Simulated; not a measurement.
# Mg2Ge2Ba, r2SCAN: a self-consistent calculation at fixed positions

Program: an electronic-structure code (development build), plane waves with its own PAW datasets. The cell matches entry 7222655 of the Crystallography Open Database, at 1.033 times its volume per atom.

## Input

Lengths are in Å, energies in eV and positions fractional. Keys for the starting density, mixing and convergence are left out.

```yaml
crystal:
  lattice:
    - [0.0, 4.720309, 0.0]
    - [4.720309, 0.0, 0.0]
    - [2.360155, 2.360155, -5.726028]
  atoms:
    - { symbol: Mg, position: [0.75, 0.25, 0.5] }
    - { symbol: Mg, position: [0.25, 0.75, 0.5] }
    - { symbol: Ge, position: [0.386, 0.386, 0.228] }
    - { symbol: Ge, position: [0.614, 0.614, 0.772] }
    - { symbol: Ba, position: [0.0, 0.0, 0.0] }
kpoints:
  mp_grid: { grid: [4, 4, 3], shift: [0.5, 0.5, 0.5] }
magnetization:
  spin_polarized: false
scf:
  occupations: { method: fermi_dirac, width: 0.0144 }
  lower_state_search: "off"
hamiltonian:
  pseudopotentials: { kind: paw }
  xc: r2scan
basis:
  ecutwfc: 500
```

## Result

- Free energy: -18425.8864 eV per cell, -3685.1773 eV per atom (its zero depends on the PAW datasets)
- Energy extrapolated to zero smearing: -18425.8864 eV per cell
- Valence electrons: 58
- k-points at the start of the run: 16
- Spin: not polarised

Electrons near each atom are the smooth valence density's integral over a sphere (radii in Å: Mg 1.40, Ge 1.40, Ba 1.40). The spheres may overlap, only waves up to 11 Å⁻¹ are summed, and the values aren't ionic charges.

| Atom | Electrons |
|---|---|
| Mg 1 | 8.91 |
| Mg 2 | 8.91 |
| Ge 3 | 12.97 |
| Ge 4 | 12.97 |
| Ba 5 | 7.37 |

Long-wave Fourier components of the smooth valence density, as its integral over the cell times exp(-iG·r), in electrons:

| h k l | d, Å | Re | Im |
|---|---|---|---|
| 0 0 1 | 5.726 | -7.09 | 0.00 |
| 0 1 0 | 4.364 | -11.8 | 0.00 |
| 0 1 1 | 4.364 | -11.8 | 0.00 |
| 1 0 0 | 4.364 | -11.8 | 0.00 |
| 1 0 1 | 4.364 | -11.8 | 0.00 |
| 1 1 1 | 3.338 | 9.72 | 0.00 |
| 1 -1 0 | 3.338 | 9.72 | 0.00 |
| 0 1 2 | 2.968 | 14.1 | 0.00 |
| 0 1 -1 | 2.968 | 14.1 | 0.00 |
| 1 0 2 | 2.968 | 14.1 | 0.00 |
| 1 0 -1 | 2.968 | 14.1 | 0.00 |
| 1 1 2 | 2.884 | 19.6 | 0.00 |
| 1 1 0 | 2.884 | 19.6 | 0.00 |
| 1 -1 1 | 2.884 | 19.6 | 0.00 |

This state isn't known to be the ground state.
